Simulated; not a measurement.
# Fe4C4O12, PBE +U: a self-consistent calculation at fixed positions

Program: an electronic-structure code (development build), plane waves with its own PAW datasets. The cell matches entry 9015056 of the Crystallography Open Database, at 1.024 times its volume per atom.

## Input

Lengths are in Å, energies in eV and positions fractional. Keys for the starting density, mixing and convergence are left out.

```yaml
crystal:
  lattice:
    - [2.19477567, -1.26715411, 8.42632588]
    - [-2.19477567, 1.26715411, 4.21316294]
    - [2.19477567, 3.80146233, 0.0]
  atoms:
    - { symbol: Fe, position: [0.0, 0.0, 0.0] }
    - { symbol: Fe, position: [0.5, 0.0, 0.5] }
    - { symbol: Fe, position: [0.0, 0.5, 0.5] }
    - { symbol: Fe, position: [0.5, 0.5, 0.0] }
    - { symbol: C, position: [0.25, 0.25, 0.0] }
    - { symbol: C, position: [0.75, 0.25, 0.5] }
    - { symbol: C, position: [0.25, 0.75, 0.5] }
    - { symbol: C, position: [0.75, 0.75, 0.0] }
    - { symbol: O, position: [0.3949, 0.9602, 0.1449] }
    - { symbol: O, position: [0.8949, 0.9602, 0.6449] }
    - { symbol: O, position: [0.1051, 0.5398, 0.1449] }
    - { symbol: O, position: [0.6051, 0.5398, 0.6449] }
    - { symbol: O, position: [0.25, 0.25, 0.7102] }
    - { symbol: O, position: [0.75, 0.25, 0.2102] }
    - { symbol: O, position: [0.1051, 0.0398, 0.3551] }
    - { symbol: O, position: [0.6051, 0.0398, 0.8551] }
    - { symbol: O, position: [0.3949, 0.4602, 0.3551] }
    - { symbol: O, position: [0.8949, 0.4602, 0.8551] }
    - { symbol: O, position: [0.25, 0.75, 0.7898] }
    - { symbol: O, position: [0.75, 0.75, 0.2898] }
kpoints:
  mp_grid: { grid: [3, 5, 4], shift: [0.0, 0.5, 0.5] }
magnetization:
  spin_polarized: true
scf:
  occupations: { method: fermi_dirac }
hamiltonian:
  pseudopotentials: { kind: paw }
  xc: pbe
  hubbard:
    projectors: all-electron-ortho-atomic
    sites: [{ species: Fe, l: d, u_eff: 2.98 }]
basis:
  ecutwfc: 420
```

## Result

- Free energy: -25717.1242 eV per cell, -1285.8562 eV per atom (its zero depends on the PAW datasets)
- Energy extrapolated to zero smearing: -25717.1242 eV per cell
- Valence electrons: 152
- k-points at the start of the run: 16
- Spin: collinear, with every site's spin moment under 0.01 μB

Electrons near each atom are the smooth valence density's integral over a sphere (radii in Å: Fe 1.40, C 1.06, O 0.95). The spheres may overlap, only waves up to 11 Å⁻¹ are summed, and the values aren't ionic charges.

| Atom | Electrons |
|---|---|
| Fe 1 | 17.35 |
| Fe 2 | 17.35 |
| Fe 3 | 17.35 |
| Fe 4 | 17.35 |
| C 5 | 6.18 |
| C 6 | 6.18 |
| C 7 | 6.18 |
| C 8 | 6.18 |
| O 9 | 6.12 |
| O 10 | 6.12 |
| O 11 | 6.12 |
| O 12 | 6.12 |
| O 13 | 6.12 |
| O 14 | 6.12 |
| O 15 | 6.12 |
| O 16 | 6.12 |
| O 17 | 6.12 |
| O 18 | 6.12 |
| O 19 | 6.12 |
| O 20 | 6.12 |

Long-wave Fourier components of the smooth valence density, as its integral over the cell times exp(-iG·r), in electrons:

| h k l | d, Å | Re | Im |
|---|---|---|---|
| 2 0 0 | 3.257 | 29.5 | 0.00 |
| 1 1 -1 | 3.257 | 29.5 | 0.00 |
| 1 1 1 | 3.257 | 29.5 | 0.00 |
| 2 2 0 | 2.430 | 53.8 | 0.00 |
| 3 1 -1 | 2.430 | 53.8 | 0.00 |
| 3 1 1 | 2.430 | 53.8 | 0.00 |
| 1 -1 1 | 2.195 | 23.4 | 0.00 |
| 1 -1 -1 | 2.195 | 23.4 | 0.00 |
| 0 0 2 | 2.195 | 23.4 | 0.00 |
| 4 2 0 | 2.107 | -8.43 | 0.00 |
| 1 2 -1 | 1.946 | 28.4 | 0.00 |
| 1 2 1 | 1.946 | -28.4 | 0.00 |
| 3 0 1 | 1.946 | -28.4 | 0.00 |
| 3 0 -1 | 1.946 | 28.4 | 0.00 |

This state isn't known to be the ground state.
